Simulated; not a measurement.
# Mn2N2Zn2F4, r2SCAN: a self-consistent calculation at fixed positions

Program: an electronic-structure code (development build), plane waves with its own PAW datasets. The cell is a stack of two films. It was generated, and needn't be a real material.

## Input

Lengths are in Å, energies in eV and positions fractional. Keys for the starting density, mixing and convergence are left out.

```yaml
crystal:
  lattice:
    - [3.122171, -0.000199, -5.5e-05]
    - [1.560913, 2.703987, 0.000158]
    - [-0.000195, 0.000757, 11.05852]
  atoms:
    - { symbol: Mn, position: [0.9239, 0.162447, 0.129724] }
    - { symbol: Mn, position: [0.256625, 0.483342, 0.307208] }
    - { symbol: "N", position: [0.244647, 0.505463, 0.044949] }
    - { symbol: "N", position: [0.603036, 0.839269, 0.2178] }
    - { symbol: Zn, position: [0.295955, 0.077848, 0.540569] }
    - { symbol: Zn, position: [0.608356, 0.422241, 0.835842] }
    - { symbol: F, position: [0.625489, 0.412555, 0.612652] }
    - { symbol: F, position: [0.965376, 0.731443, 0.909544] }
    - { symbol: F, position: [0.958765, 0.74094, 0.461784] }
    - { symbol: F, position: [0.294831, 0.070411, 0.761944] }
kpoints:
  mp_grid: { grid: [7, 7, 2], shift: [0.0, 0.0, 0.5] }
magnetization:
  spin_polarized: false
scf:
  occupations: { method: fermi_dirac }
  lower_state_search: "off"
hamiltonian:
  pseudopotentials: { kind: paw }
  xc: r2scan
basis:
  ecutwfc: 500
```

## Result

- Free energy: -18464.1640 eV per cell, -1846.4164 eV per atom (its zero depends on the PAW datasets)
- Energy extrapolated to zero smearing: -18464.0720 eV per cell
- Valence electrons: 92
- k-points at the start of the run: 49
- Spin: not polarised

Electrons near each atom are the smooth valence density's integral over a sphere (radii in Å: Mn 1.40, N 1.02, Zn 1.40, F 0.96). The spheres may overlap, only waves up to 11 Å⁻¹ are summed, and the values aren't ionic charges.

| Atom | Electrons |
|---|---|
| Mn 1 | 15.30 |
| Mn 2 | 15.00 |
| N 3 | 4.78 |
| N 4 | 4.96 |
| Zn 5 | 12.01 |
| Zn 6 | 12.06 |
| F 7 | 6.83 |
| F 8 | 6.86 |
| F 9 | 6.87 |
| F 10 | 6.83 |

Long-wave Fourier components of the smooth valence density, as its integral over the cell times exp(-iG·r), in electrons:

| h k l | d, Å | Re | Im |
|---|---|---|---|
| 0 0 1 | 11.059 | -0.30 | -4.08 |
| 0 0 2 | 5.529 | -3.86 | -1.11 |
| 0 0 3 | 3.686 | -17.6 | 6.35 |
| 0 0 4 | 2.765 | -5.49 | -17.8 |
| 0 1 0 | 2.704 | -6.58 | -8.80 |
| 1 0 0 | 2.704 | 2.22 | -7.94 |
| 1 1 0 | 2.704 | 5.31 | 3.99 |
| 0 1 1 | 2.627 | -0.42 | 0.12 |
| 1 0 -1 | 2.627 | 11.5 | 21.8 |
| 1 0 1 | 2.627 | 1.66 | -1.26 |
| 0 1 -1 | 2.627 | -4.75 | -3.59 |
| 1 1 1 | 2.626 | 21.6 | 2.49 |
| 1 1 -1 | 2.626 | -0.31 | -1.43 |
| 0 1 2 | 2.429 | -6.92 | -9.05 |

This state isn't known to be the ground state.
